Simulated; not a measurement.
# Cs2U2Cu2Se6, PBE: a self-consistent calculation at fixed positions

Program: an electronic-structure code (development build), plane waves with its own PAW datasets. The cell matches entry 4320318 of the Crystallography Open Database, at 1.024 times its volume per atom.

## Input

Lengths are in Å, energies in eV and positions fractional. Keys for the starting density, mixing and convergence are left out.

```yaml
crystal:
  lattice:
    - [4.177461, 0.0, 0.0]
    - [2.08873, -7.956156, 0.0]
    - [0.0, 0.0, -10.804566]
  atoms:
    - { symbol: Cs, position: [0.74208, 0.51584, 0.75] }
    - { symbol: Cs, position: [0.25792, 0.48416, 0.25] }
    - { symbol: U, position: [0.0, 0.0, 0.0] }
    - { symbol: U, position: [0.0, 0.0, 0.5] }
    - { symbol: Cu, position: [0.46548, 0.06904, 0.75] }
    - { symbol: Cu, position: [0.53452, 0.93096, 0.25] }
    - { symbol: Se, position: [0.38121, 0.23758, 0.94283] }
    - { symbol: Se, position: [0.61879, 0.76242, 0.44283] }
    - { symbol: Se, position: [0.61879, 0.76242, 0.05717] }
    - { symbol: Se, position: [0.38121, 0.23758, 0.55717] }
    - { symbol: Se, position: [0.05695, 0.8861, 0.75] }
    - { symbol: Se, position: [0.94305, 0.1139, 0.25] }
kpoints:
  mp_grid: { grid: [5, 3, 2], shift: [0.0, 0.5, 0.0] }
magnetization:
  spin_polarized: false
scf:
  occupations: { method: fermi_dirac }
  lower_state_search: "off"
hamiltonian:
  pseudopotentials: { kind: paw }
  xc: pbe
basis:
  ecutwfc: 420
```

## Result

- Free energy: -85599.7178 eV per cell, -7133.3098 eV per atom (its zero depends on the PAW datasets)
- Energy extrapolated to zero smearing: -85599.2903 eV per cell
- Valence electrons: 180
- k-points at the start of the run: 16
- Spin: not polarised

Electrons near each atom are the smooth valence density's integral over a sphere (radii in Å: Cs 1.40, U 1.40, Cu 1.40, Se 1.40). The spheres may overlap, only waves up to 11 Å⁻¹ are summed, and the values aren't ionic charges.

| Atom | Electrons |
|---|---|
| Cs 1 | 6.69 |
| Cs 2 | 6.69 |
| U 3 | 10.81 |
| U 4 | 10.81 |
| Cu 5 | 18.50 |
| Cu 6 | 18.50 |
| Se 7 | 15.10 |
| Se 8 | 15.10 |
| Se 9 | 15.10 |
| Se 10 | 15.10 |
| Se 11 | 15.15 |
| Se 12 | 15.15 |

Long-wave Fourier components of the smooth valence density, as the integral over the cell of the density times exp(-iG·r), in electrons:

| h k l | d, Å | Re | Im |
|---|---|---|---|
| 0 1 0 | 7.956 | 69.5 | 0.00 |
| 0 1 1 | 6.407 | 14.9 | 0.00 |
| 0 1 -1 | 6.407 | -14.9 | 0.00 |
| 0 0 2 | 5.402 | -12.4 | 0.00 |
| 0 1 2 | 4.469 | -19.1 | 0.00 |
| 0 1 -2 | 4.469 | -19.1 | 0.00 |
| 1 0 0 | 4.040 | -29.8 | 0.00 |
| 1 1 0 | 4.040 | -29.8 | 0.00 |
| 0 2 0 | 3.978 | -1.05 | 0.00 |
| 1 0 1 | 3.785 | 18.7 | 0.00 |
| 1 0 -1 | 3.785 | -18.7 | 0.00 |
| 1 1 1 | 3.785 | -18.7 | 0.00 |
| 1 1 -1 | 3.785 | 18.7 | 0.00 |
| 0 2 1 | 3.733 | 4.03 | 0.00 |

This state isn't known to be the ground state.
